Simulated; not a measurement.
# Se4BrGdBi2, r2SCAN: a self-consistent calculation at fixed positions

Program: an electronic-structure code (development build), plane waves with its own PAW datasets. The cell is a known structure type with other elements put in, at an estimated volume. It was generated, and needn't be a real material.

## Input

Lengths are in Å, energies in eV and positions fractional. Keys for the starting density, mixing and convergence are left out.

```yaml
crystal:
  lattice:
    - [4.482605, 0.0, 0.0]
    - [0.0, 4.482605, 0.0]
    - [0.0, 0.0, 10.553532]
  atoms:
    - { symbol: Se, position: [0.5, 0.0, 0.847] }
    - { symbol: Se, position: [0.0, 0.5, 0.847] }
    - { symbol: Se, position: [0.5, 0.0, 0.153] }
    - { symbol: Se, position: [0.0, 0.5, 0.153] }
    - { symbol: Br, position: [0.0, 0.0, 0.5] }
    - { symbol: Gd, position: [0.0, 0.0, 0.0] }
    - { symbol: Bi, position: [0.5, 0.5, 0.7265] }
    - { symbol: Bi, position: [0.5, 0.5, 0.2735] }
kpoints:
  mp_grid: { grid: [4, 4, 2], shift: [0.0, 0.0, 0.0] }
magnetization:
  spin_polarized: false
scf:
  occupations: { method: fermi_dirac }
  lower_state_search: standard
hamiltonian:
  pseudopotentials: { kind: paw }
  xc: r2scan
basis:
  ecutwfc: 500
```

## Result

- Free energy: -58868.7213 eV per cell, -7358.5902 eV per atom (its zero depends on the PAW datasets)
- Energy extrapolated to zero smearing: -58868.6404 eV per cell
- Valence electrons: 119
- k-points at the start of the run: 20 (the crystal's symmetry wasn't imposed)
- Spin: not polarised

Electrons near each atom are the smooth valence density's integral over a sphere (radii in Å: Se 1.40, Br 1.40, Gd 1.40, Bi 1.40). The spheres may overlap, only waves up to 11 Å⁻¹ are summed, and the values aren't ionic charges.

| Atom | Electrons |
|---|---|
| Se 1 | 15.42 |
| Se 2 | 15.43 |
| Se 3 | 15.42 |
| Se 4 | 15.43 |
| Br 5 | 6.01 |
| Gd 6 | 16.07 |
| Bi 7 | 12.90 |
| Bi 8 | 12.90 |

Long-wave Fourier components of the smooth valence density, as its integral over the cell times exp(-iG·r), in electrons:

| h k l | d, Å | Re | Im |
|---|---|---|---|
| 0 0 1 | 10.553 | 41.6 | 0.00 |
| 0 0 2 | 5.277 | -21.5 | 0.00 |
| 0 1 0 | 4.483 | -2.87 | 0.00 |
| 1 0 0 | 4.483 | -2.85 | 0.00 |
| 0 1 1 | 4.126 | 11.7 | 0.00 |
| 0 1 -1 | 4.126 | 11.7 | 0.00 |
| 1 0 1 | 4.126 | 11.7 | 0.00 |
| 1 0 -1 | 4.126 | 11.7 | 0.00 |
| 0 0 3 | 3.518 | -30.6 | 0.00 |
| 0 1 2 | 3.416 | 32.2 | 0.00 |
| 0 1 -2 | 3.416 | 32.2 | 0.00 |
| 1 0 2 | 3.416 | 32.3 | 0.00 |
| 1 0 -2 | 3.416 | 32.2 | 0.00 |
| 1 1 0 | 3.170 | -14.6 | 0.00 |

This state isn't known to be the ground state.
